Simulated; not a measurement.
# Ni2F2Br2, a composed functional: a self-consistent calculation at fixed positions

Program: an electronic-structure code (development build), plane waves with its own PAW datasets. The cell is a known structure type with other elements put in, at an estimated volume. It was generated, and needn't be a real material.

## Input

Lengths are in Å, energies in eV and positions fractional. Keys for the starting density, mixing and convergence are left out.

```yaml
crystal:
  lattice:
    - [3.87383895, 0.0, 0.0]
    - [0.0, 3.30366384, 0.0]
    - [0.0, 0.0, 8.21920825]
  atoms:
    - { symbol: Ni, position: [0.0, 0.5, 0.08] }
    - { symbol: Ni, position: [0.5, 0.0, 0.92] }
    - { symbol: F, position: [0.0, 0.0, 0.95] }
    - { symbol: F, position: [0.5, 0.5, 0.05] }
    - { symbol: Br, position: [0.0, 0.0, 0.33] }
    - { symbol: Br, position: [0.5, 0.5, 0.67] }
kpoints:
  mp_grid: { grid: [5, 5, 3], shift: [0.5, 0.5, 0.0] }
magnetization:
  spin_polarized: false
scf:
  occupations: { method: fermi_dirac }
  lower_state_search: "off"
hamiltonian:
  pseudopotentials: { kind: paw }
  xc: { exchange: r2scan, correlation: pbe }
basis:
  ecutwfc: 500
```

## Result

- Free energy: -18892.1591 eV per cell, -3148.6932 eV per atom (its zero depends on the PAW datasets)
- Energy extrapolated to zero smearing: -18892.0486 eV per cell
- Valence electrons: 64
- k-points at the start of the run: 18
- Spin: not polarised

Electrons near each atom are the smooth valence density's integral over a sphere (radii in Å: Ni 1.38, F 0.96, Br 1.40). The spheres may overlap, only waves up to 11 Å⁻¹ are summed, and the values aren't ionic charges.

| Atom | Electrons |
|---|---|
| Ni 1 | 17.77 |
| Ni 2 | 17.77 |
| F 3 | 6.83 |
| F 4 | 6.83 |
| Br 5 | 6.03 |
| Br 6 | 6.03 |

Long-wave Fourier components of the smooth valence density, as its integral over the cell times exp(-iG·r), in electrons:

| h k l | d, Å | Re | Im |
|---|---|---|---|
| 0 0 1 | 8.219 | 36.8 | 0.00 |
| 0 0 2 | 4.110 | 21.2 | 0.00 |
| 1 0 1 | 3.504 | 0.00 | -16.6 |
| 1 0 -1 | 3.504 | 0.00 | 16.6 |
| 0 1 1 | 3.065 | 0.00 | 11.3 |
| 0 1 -1 | 3.065 | 0.00 | -11.3 |
| 1 0 2 | 2.819 | 0.00 | -12.0 |
| 1 0 -2 | 2.819 | 0.00 | 12.0 |
| 0 0 3 | 2.740 | 12.3 | 0.00 |
| 0 1 2 | 2.575 | 0.00 | 30.4 |
| 0 1 -2 | 2.575 | 0.00 | -30.4 |
| 1 1 0 | 2.514 | -11.2 | 0.00 |
| 1 -1 0 | 2.514 | -11.2 | 0.00 |
| 1 1 1 | 2.404 | -13.7 | 0.00 |

This state isn't known to be the ground state.
